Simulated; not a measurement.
# Co, r2SCAN: a self-consistent calculation at fixed positions

Program: an electronic-structure code (development build), plane waves with its own PAW datasets. The system is an isolated atom, molecule or cluster in a periodic box.

## Input

Lengths are in Å, energies in eV and positions fractional. Keys for the starting density, mixing and convergence are left out.

```yaml
crystal:
  lattice:
    - [7.718403, 0.0, 0.0]
    - [0.0, 8.184802, 0.0]
    - [0.0, 0.0, 8.362618]
  atoms:
    - { symbol: Co, position: [0.5, 0.5, 0.5], spin: 3.0 }
kpoints:
  mp_grid: { grid: [1, 1, 1], shift: [0.0, 0.0, 0.0] }
magnetization:
  spin_polarized: true
scf:
  occupations: { method: fermi_dirac }
hamiltonian:
  pseudopotentials: { kind: paw }
  xc: r2scan
basis:
  ecutwfc: 500
```

## Result

- Free energy: -5126.8685 eV per cell, -5126.8685 eV per atom (its zero depends on the PAW datasets)
- Energy extrapolated to zero smearing: -5126.8607 eV per cell
- Valence electrons: 17
- k-points at the start of the run: 1 (the crystal's symmetry wasn't imposed)
- Spin: collinear
- Total spin moment of the cell: about 3.0 μB

Electrons near each atom are the smooth valence density's integral over a sphere (radii in Å: Co 1.39). The spheres may overlap, only waves up to 11 Å⁻¹ are summed, and the values aren't ionic charges. The spin moments are the program's own, from other spheres that don't overlap.

| Atom | Electrons | Spin moment, μB |
|---|---|---|
| Co 1 | 15.69 | 3.00 |

Long-wave Fourier components of the smooth valence density, as its integral over the cell times exp(-iG·r), in electrons:

| h k l | d, Å | Re | Im |
|---|---|---|---|
| 0 0 1 | 8.363 | -16.2 | 0.00 |
| 0 1 0 | 8.185 | -16.1 | 0.00 |
| 1 0 0 | 7.718 | -16.0 | 0.00 |
| 0 1 1 | 5.849 | 15.3 | 0.00 |
| 0 1 -1 | 5.849 | 15.5 | 0.00 |
| 1 0 1 | 5.672 | 15.4 | 0.00 |
| 1 0 -1 | 5.672 | 15.3 | 0.00 |
| 1 1 0 | 5.615 | 15.2 | 0.00 |
| 1 -1 0 | 5.615 | 15.3 | 0.00 |
| 1 1 1 | 4.662 | -14.6 | 0.00 |
| 1 1 -1 | 4.662 | -14.6 | 0.00 |
| 1 -1 1 | 4.662 | -14.8 | 0.00 |
| 1 -1 -1 | 4.662 | -14.6 | 0.00 |
| 0 0 2 | 4.181 | 14.3 | 0.00 |

This state isn't known to be the ground state.
